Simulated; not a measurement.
# Zn4Pd2O8, a composed functional +U: a self-consistent calculation at fixed positions

Program: an electronic-structure code (development build), plane waves with its own PAW datasets. The cell is strained, with displaced atoms. It was generated, and needn't be a real material.

## Input

Lengths are in Å, energies in eV and positions fractional. Keys for the starting density, mixing and convergence are left out.

```yaml
crystal:
  lattice:
    - [0.022446, 4.285392, 4.277617]
    - [4.252317, 0.027218, 4.272844]
    - [4.262279, 4.290581, 0.017257]
  atoms:
    - { symbol: Zn, position: [0.500688, 0.50909, 0.500071] }
    - { symbol: Zn, position: [0.002205, 0.496095, 0.506777] }
    - { symbol: Zn, position: [0.497624, 0.506054, 0.997875] }
    - { symbol: Zn, position: [0.494788, 0.010089, 0.498005] }
    - { symbol: Pd, position: [0.875407, 0.879777, 0.875429] }
    - { symbol: Pd, position: [0.121556, 0.130502, 0.125] }
    - { symbol: O, position: [0.24528, 0.247717, 0.253441] }
    - { symbol: O, position: [0.247455, 0.754157, 0.742795] }
    - { symbol: O, position: [0.250813, 0.247562, 0.752193] }
    - { symbol: O, position: [0.753451, 0.237731, 0.756578] }
    - { symbol: O, position: [0.754126, 0.250253, 0.244812] }
    - { symbol: O, position: [0.756493, 0.752047, 0.743344] }
    - { symbol: O, position: [0.243045, 0.755559, 0.250686] }
    - { symbol: O, position: [0.751982, 0.748273, 0.242527] }
kpoints:
  mp_grid: { grid: [4, 4, 4], shift: [0.0, 0.0, 0.0] }
magnetization:
  spin_polarized: false
scf:
  occupations: { method: fermi_dirac }
  lower_state_search: "off"
hamiltonian:
  pseudopotentials: { kind: paw }
  xc: { exchange: { b88: 0.85, rpw86: 0.15 }, correlation: lda }
  hubbard:
    projectors: all-electron-ortho-atomic
    sites: [{ species: Pd, l: d, u_eff: 2.01 }]
basis:
  ecutwfc: 420
```

## Result

- Free energy: -32151.8602 eV per cell, -2296.5614 eV per atom (its zero depends on the PAW datasets)
- Energy extrapolated to zero smearing: -32151.7568 eV per cell
- Valence electrons: 132
- k-points at the start of the run: 36
- Spin: not polarised

Electrons near each atom are the smooth valence density's integral over a sphere (radii in Å: Zn 1.40, Pd 1.40, O 0.95). The spheres may overlap, only waves up to 11 Å⁻¹ are summed, and the values aren't ionic charges.

| Atom | Electrons |
|---|---|
| Zn 1 | 11.40 |
| Zn 2 | 11.42 |
| Zn 3 | 11.35 |
| Zn 4 | 11.41 |
| Pd 5 | 18.60 |
| Pd 6 | 18.48 |
| O 7 | 5.73 |
| O 8 | 5.74 |
| O 9 | 5.74 |
| O 10 | 5.77 |
| O 11 | 5.74 |
| O 12 | 5.71 |
| O 13 | 5.72 |
| O 14 | 5.74 |

Eigenvalues of the Hubbard occupation matrices (for one spin):

- Pd 5 4d: 0.68 0.73 0.75 0.98 0.98
- Pd 6 4d: 0.70 0.72 0.74 0.98 0.98

Long-wave Fourier components of the smooth valence density, as its integral over the cell times exp(-iG·r), in electrons:

| h k l | d, Å | Re | Im |
|---|---|---|---|
| 1 1 1 | 4.947 | -1.05 | 0.47 |
| 0 0 1 | 4.921 | 0.79 | 0.41 |
| 1 0 0 | 4.913 | 1.91 | -0.40 |
| 0 1 0 | 4.905 | 1.51 | -0.56 |
| 1 0 1 | 4.274 | 0.38 | 1.18 |
| 1 1 0 | 4.266 | 0.24 | -0.49 |
| 0 1 1 | 4.246 | -0.05 | -0.09 |
| 2 1 1 | 3.027 | -22.9 | -0.94 |
| 1 1 2 | 3.024 | -22.8 | 0.84 |
| 1 2 1 | 3.014 | -22.9 | 0.05 |
| 0 1 -1 | 3.012 | 22.8 | -0.47 |
| 1 0 -1 | 3.005 | 22.8 | 0.93 |
| 1 -1 0 | 3.001 | 22.8 | 1.13 |
| 2 1 2 | 2.585 | -31.0 | 1.50 |

This state isn't known to be the ground state.
